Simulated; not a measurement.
# Ru3YB2, PBE: a self-consistent calculation at fixed positions

Program: an electronic-structure code (development build), plane waves with its own PAW datasets. The cell is a known structure type with other elements put in, then strained and with its atoms displaced. It was generated, and needn't be a real material.

## Input

Lengths are in Å, energies in eV and positions fractional. Keys for the starting density, mixing and convergence are left out.

```yaml
crystal:
  lattice:
    - [5.280448, 0.056777, -0.006795]
    - [-2.591054, 4.654657, 0.078578]
    - [-0.003893, 0.049731, 3.161016]
  atoms:
    - { symbol: Ru, position: [0.490534, 0.984601, 0.509752] }
    - { symbol: Ru, position: [0.515517, 0.516763, 0.483673] }
    - { symbol: Ru, position: [0.972525, 0.490205, 0.52531] }
    - { symbol: "Y", position: [0.998566, 0.999367, 0.010498] }
    - { symbol: B, position: [0.325518, 0.65944, 0.028189] }
    - { symbol: B, position: [0.663022, 0.326035, 0.011131] }
kpoints:
  mp_grid: { grid: [4, 4, 6], shift: [0.0, 0.5, 0.5] }
magnetization:
  spin_polarized: false
scf:
  occupations: { method: gaussian, width: 0.0142 }
  lower_state_search: "off"
hamiltonian:
  pseudopotentials: { kind: paw }
  xc: pbe
basis:
  ecutwfc: 420
```

## Result

- Free energy: -21798.7828 eV per cell, -3633.1305 eV per atom (its zero depends on the PAW datasets)
- Energy extrapolated to zero smearing: -21798.7824 eV per cell
- Valence electrons: 65
- k-points at the start of the run: 48
- Spin: not polarised

Electrons near each atom are the smooth valence density's integral over a sphere (radii in Å: Ru 1.40, Y 1.40, B 1.15). The spheres may overlap, only waves up to 11 Å⁻¹ are summed, and the values aren't ionic charges.

| Atom | Electrons |
|---|---|
| Ru 1 | 15.54 |
| Ru 2 | 15.63 |
| Ru 3 | 15.60 |
| Y 4 | 8.99 |
| B 5 | 3.10 |
| B 6 | 3.17 |

Long-wave Fourier components of the smooth valence density, as the integral over the cell of the density times exp(-iG·r), in electrons:

| h k l | d, Å | Re | Im |
|---|---|---|---|
| 0 1 0 | 4.681 | -7.18 | 1.73 |
| 1 0 0 | 4.641 | -7.27 | 2.68 |
| 1 -1 0 | 4.557 | -7.14 | -0.78 |
| 0 0 1 | 3.160 | -21.6 | 0.42 |
| 1 1 0 | 2.712 | -1.79 | -4.95 |
| 1 -2 0 | 2.662 | -1.88 | 0.49 |
| 0 1 1 | 2.658 | 12.0 | -1.36 |
| 2 -1 0 | 2.640 | -1.64 | -1.37 |
| 1 0 1 | 2.628 | 11.7 | -0.20 |
| 1 -1 -1 | 2.619 | 11.3 | 3.44 |
| 1 0 -1 | 2.596 | 12.0 | -3.23 |
| 0 1 -1 | 2.581 | 11.1 | -1.12 |
| 1 -1 1 | 2.575 | 11.6 | -2.28 |
| 0 2 0 | 2.340 | 24.4 | 0.79 |

This state isn't known to be the ground state.
